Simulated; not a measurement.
# Fe4C4O12, PBE +U: a self-consistent calculation at fixed positions

Program: an electronic-structure code (development build), plane waves with its own PAW datasets. The cell matches entry 9016599 of the Crystallography Open Database, at 1.049 times its volume per atom.

## Input

Lengths are in Å, energies in eV and positions fractional. Keys for the starting density, mixing and convergence are left out.

```yaml
crystal:
  lattice:
    - [4.64801878, 2.68353745, 9.6787092]
    - [-2.32400939, 1.34176873, 4.8393546]
    - [0.0, -2.68353745, 4.8393546]
  atoms:
    - { symbol: Fe, position: [0.0, 0.0, 0.0], spin: 4.0 }
    - { symbol: Fe, position: [0.5, 0.0, 0.0], spin: 4.0 }
    - { symbol: Fe, position: [0.25, 0.5, 0.5], spin: -4.0 }
    - { symbol: Fe, position: [0.75, 0.5, 0.5], spin: -4.0 }
    - { symbol: C, position: [0.125, 0.25, 0.25], spin: 0.0 }
    - { symbol: C, position: [0.625, 0.25, 0.25], spin: 0.0 }
    - { symbol: C, position: [0.375, 0.75, 0.75], spin: 0.0 }
    - { symbol: C, position: [0.875, 0.75, 0.75], spin: 0.0 }
    - { symbol: O, position: [0.26385, 0.9723, 0.25], spin: 0.0 }
    - { symbol: O, position: [0.76385, 0.9723, 0.25], spin: 0.0 }
    - { symbol: O, position: [0.125, 0.5277, 0.9723], spin: 0.0 }
    - { symbol: O, position: [0.625, 0.5277, 0.9723], spin: 0.0 }
    - { symbol: O, position: [0.48615, 0.25, 0.5277], spin: 0.0 }
    - { symbol: O, position: [0.98615, 0.25, 0.5277], spin: 0.0 }
    - { symbol: O, position: [0.23615, 0.0277, 0.75], spin: 0.0 }
    - { symbol: O, position: [0.73615, 0.0277, 0.75], spin: 0.0 }
    - { symbol: O, position: [0.375, 0.4723, 0.0277], spin: 0.0 }
    - { symbol: O, position: [0.875, 0.4723, 0.0277], spin: 0.0 }
    - { symbol: O, position: [0.01385, 0.75, 0.4723], spin: 0.0 }
    - { symbol: O, position: [0.51385, 0.75, 0.4723], spin: 0.0 }
kpoints:
  mp_grid: { grid: [3, 5, 5], shift: [0.0, 0.0, 0.0] }
magnetization:
  spin_polarized: true
scf:
  occupations: { method: cold, width: 0.0844 }
hamiltonian:
  pseudopotentials: { kind: paw }
  xc: pbe
  hubbard:
    projectors: all-electron-ortho-atomic
    sites: [{ species: Fe, l: d, u_eff: 6.65 }]
basis:
  ecutwfc: 420
```

## Result

- Free energy: -25723.8484 eV per cell, -1286.1924 eV per atom (its zero depends on the PAW datasets)
- Energy extrapolated to zero smearing: -25723.8484 eV per cell
- Valence electrons: 152
- k-points at the start of the run: 38
- Spin: collinear
- Total spin moment of the cell: about 0.0 μB

Electrons near each atom are the smooth valence density's integral over a sphere (radii in Å: Fe 1.40, C 1.06, O 0.95). The spheres may overlap, only waves up to 11 Å⁻¹ are summed, and the values aren't ionic charges. The spin moments are the program's own, from other spheres that don't overlap.

| Atom | Electrons | Spin moment, μB |
|---|---|---|
| Fe 1 | 15.52 | 3.46 |
| Fe 2 | 15.52 | 3.46 |
| Fe 3 | 15.52 | -3.46 |
| Fe 4 | 15.52 | -3.46 |
| C 5 | 5.92 | 0.00 |
| C 6 | 5.92 | 0.00 |
| C 7 | 5.92 | 0.00 |
| C 8 | 5.92 | 0.00 |
| O 9 | 6.02 | 0.00 |
| O 10 | 6.02 | 0.00 |
| O 11 | 6.02 | 0.00 |
| O 12 | 6.02 | 0.00 |
| O 13 | 6.02 | 0.00 |
| O 14 | 6.02 | 0.00 |
| O 15 | 6.02 | 0.00 |
| O 16 | 6.02 | 0.00 |
| O 17 | 6.02 | 0.00 |
| O 18 | 6.02 | 0.00 |
| O 19 | 6.02 | 0.00 |
| O 20 | 6.02 | 0.00 |

Long-wave Fourier components of the smooth valence density, as its integral over the cell times exp(-iG·r), in electrons:

| h k l | d, Å | Re | Im |
|---|---|---|---|
| 0 0 1 | 3.879 | 0.06 | 0.00 |
| 2 0 0 | 3.879 | -0.06 | 0.00 |
| 2 1 0 | 3.520 | 26.8 | 0.00 |
| 2 0 1 | 3.520 | 26.6 | 0.00 |
| 0 1 1 | 3.520 | 26.8 | 0.00 |
| 2 1 2 | 2.696 | 60.4 | 0.00 |
| 2 2 1 | 2.696 | 60.4 | 0.00 |
| 4 1 1 | 2.696 | 60.4 | 0.00 |
| 4 2 2 | 2.420 | -11.8 | 0.00 |
| 4 2 1 | 2.355 | -0.38 | 0.00 |
| 2 2 2 | 2.355 | 0.38 | 0.00 |
| 0 1 -1 | 2.324 | 25.1 | 0.00 |
| 2 0 -1 | 2.324 | 25.2 | 0.00 |
| 2 -1 0 | 2.324 | 25.1 | 0.00 |

This state isn't known to be the ground state.
